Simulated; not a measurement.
# LaCo5, r2SCAN: a self-consistent calculation at fixed positions

Program: an electronic-structure code (development build), plane waves with its own PAW datasets. The cell is a known structure type with other elements put in, at an estimated volume. It was generated, and needn't be a real material.

## Input

Lengths are in Å, energies in eV and positions fractional. Keys for the starting density, mixing and convergence are left out.

```yaml
crystal:
  lattice:
    - [4.915543, 0.0, 0.0]
    - [-2.457771, 4.256987, 0.0]
    - [0.0, 0.0, 4.023914]
  atoms:
    - { symbol: La, position: [0.0, 0.0, 0.0] }
    - { symbol: Co, position: [0.3333, 0.6667, 0.0] }
    - { symbol: Co, position: [0.6666, 0.3333, 0.0] }
    - { symbol: Co, position: [0.5, 0.0, 0.5] }
    - { symbol: Co, position: [0.5, 0.5, 0.5] }
    - { symbol: Co, position: [0.0, 0.5, 0.5] }
kpoints:
  mp_grid: { grid: [4, 4, 5], shift: [0.0, 0.0, 0.0] }
magnetization:
  spin_polarized: false
scf:
  occupations: { method: fermi_dirac }
  lower_state_search: "off"
hamiltonian:
  pseudopotentials: { kind: paw }
  xc: r2scan
basis:
  ecutwfc: 500
```

## Result

- Free energy: -31920.1798 eV per cell, -5320.0300 eV per atom (its zero depends on the PAW datasets)
- Energy extrapolated to zero smearing: -31919.9640 eV per cell
- Valence electrons: 96
- k-points at the start of the run: 21
- Spin: not polarised

Electrons near each atom are the smooth valence density's integral over a sphere (radii in Å: La 1.40, Co 1.39). The spheres may overlap, only waves up to 11 Å⁻¹ are summed, and the values aren't ionic charges.

| Atom | Electrons |
|---|---|
| La 1 | 8.39 |
| Co 2 | 16.95 |
| Co 3 | 16.95 |
| Co 4 | 16.94 |
| Co 5 | 16.94 |
| Co 6 | 16.94 |

Long-wave Fourier components of the smooth valence density, as its integral over the cell times exp(-iG·r), in electrons:

| h k l | d, Å | Re | Im |
|---|---|---|---|
| 0 1 0 | 4.257 | -22.6 | 0.00 |
| 1 -1 0 | 4.257 | -22.6 | 0.00 |
| 1 0 0 | 4.257 | -22.6 | 0.00 |
| 0 0 1 | 4.024 | -8.15 | 0.00 |
| 0 1 1 | 2.924 | 3.83 | 0.00 |
| 0 1 -1 | 2.924 | 3.83 | 0.00 |
| 1 0 1 | 2.924 | 3.82 | 0.00 |
| 1 0 -1 | 2.924 | 3.82 | 0.00 |
| 1 -1 1 | 2.924 | 3.82 | 0.00 |
| 1 -1 -1 | 2.924 | 3.82 | 0.00 |
| 1 -2 0 | 2.458 | 13.7 | 0.01 |
| 1 1 0 | 2.458 | 13.7 | 0.01 |
| 2 -1 0 | 2.458 | 13.7 | 0.01 |
| 0 2 0 | 2.128 | 21.8 | 0.00 |

This state isn't known to be the ground state.
